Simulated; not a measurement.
# Cd4Ir4, LDA: a self-consistent calculation at fixed positions

Program: an electronic-structure code (development build), plane waves with its own PAW datasets. The cell is a known structure type with other elements put in, at an estimated volume. It was generated, and needn't be a real material.

## Input

Lengths are in Å, energies in eV and positions fractional. Keys for the starting density, mixing and convergence are left out.

```yaml
crystal:
  lattice:
    - [-3.296518, 3.296518, 3.296518]
    - [3.296518, -3.296518, 3.296518]
    - [3.296518, 3.296518, -3.296518]
  atoms:
    - { symbol: Cd, position: [0.0694, 0.0694, 0.0694] }
    - { symbol: Cd, position: [0.5, 0.0, 0.4306] }
    - { symbol: Cd, position: [0.4306, 0.5, 0.0] }
    - { symbol: Cd, position: [0.0, 0.4306, 0.5] }
    - { symbol: Ir, position: [0.588, 0.588, 0.588] }
    - { symbol: Ir, position: [0.5, 0.0, 0.912] }
    - { symbol: Ir, position: [0.912, 0.5, 0.0] }
    - { symbol: Ir, position: [0.0, 0.912, 0.5] }
kpoints:
  mp_grid: { grid: [4, 4, 4], shift: [0.0, 0.0, 0.0] }
magnetization:
  spin_polarized: false
scf:
  occupations: { method: gaussian, width: 0.015 }
  lower_state_search: "off"
hamiltonian:
  pseudopotentials: { kind: paw }
  xc: lda
basis:
  ecutwfc: 420
```

## Result

- Free energy: -79121.7170 eV per cell, -9890.2146 eV per atom (its zero depends on the PAW datasets)
- Energy extrapolated to zero smearing: -79121.7147 eV per cell
- Valence electrons: 148
- k-points at the start of the run: 8
- Spin: not polarised

Electrons near each atom are the smooth valence density's integral over a sphere (radii in Å: Cd 1.40, Ir 1.40). The spheres may overlap, only waves up to 11 Å⁻¹ are summed, and the values aren't ionic charges.

| Atom | Electrons |
|---|---|
| Cd 1 | 18.91 |
| Cd 2 | 18.91 |
| Cd 3 | 18.91 |
| Cd 4 | 18.91 |
| Ir 5 | 15.80 |
| Ir 6 | 15.80 |
| Ir 7 | 15.80 |
| Ir 8 | 15.80 |

Long-wave Fourier components of the smooth valence density, as its integral over the cell times exp(-iG·r), in electrons:

| h k l | d, Å | Re | Im |
|---|---|---|---|
| 0 0 1 | 4.662 | 0.00 | 0.07 |
| 0 1 0 | 4.662 | 0.00 | 0.07 |
| 0 1 -1 | 4.662 | 0.00 | -0.07 |
| 1 0 0 | 4.662 | 0.00 | 0.07 |
| 1 0 -1 | 4.662 | 0.00 | 0.07 |
| 1 -1 0 | 4.662 | 0.00 | -0.07 |
| 1 1 -1 | 3.296 | 14.9 | 0.00 |
| 1 -1 1 | 3.296 | 14.9 | 0.00 |
| 1 -1 -1 | 3.296 | 14.9 | 0.00 |
| 0 1 1 | 2.692 | -9.34 | -17.4 |
| 0 1 -2 | 2.692 | -9.34 | -17.4 |
| 0 2 -1 | 2.692 | 9.34 | -17.4 |
| 1 0 1 | 2.692 | -9.34 | -17.4 |
| 1 0 -2 | 2.692 | 9.34 | 17.4 |

This state isn't known to be the ground state.
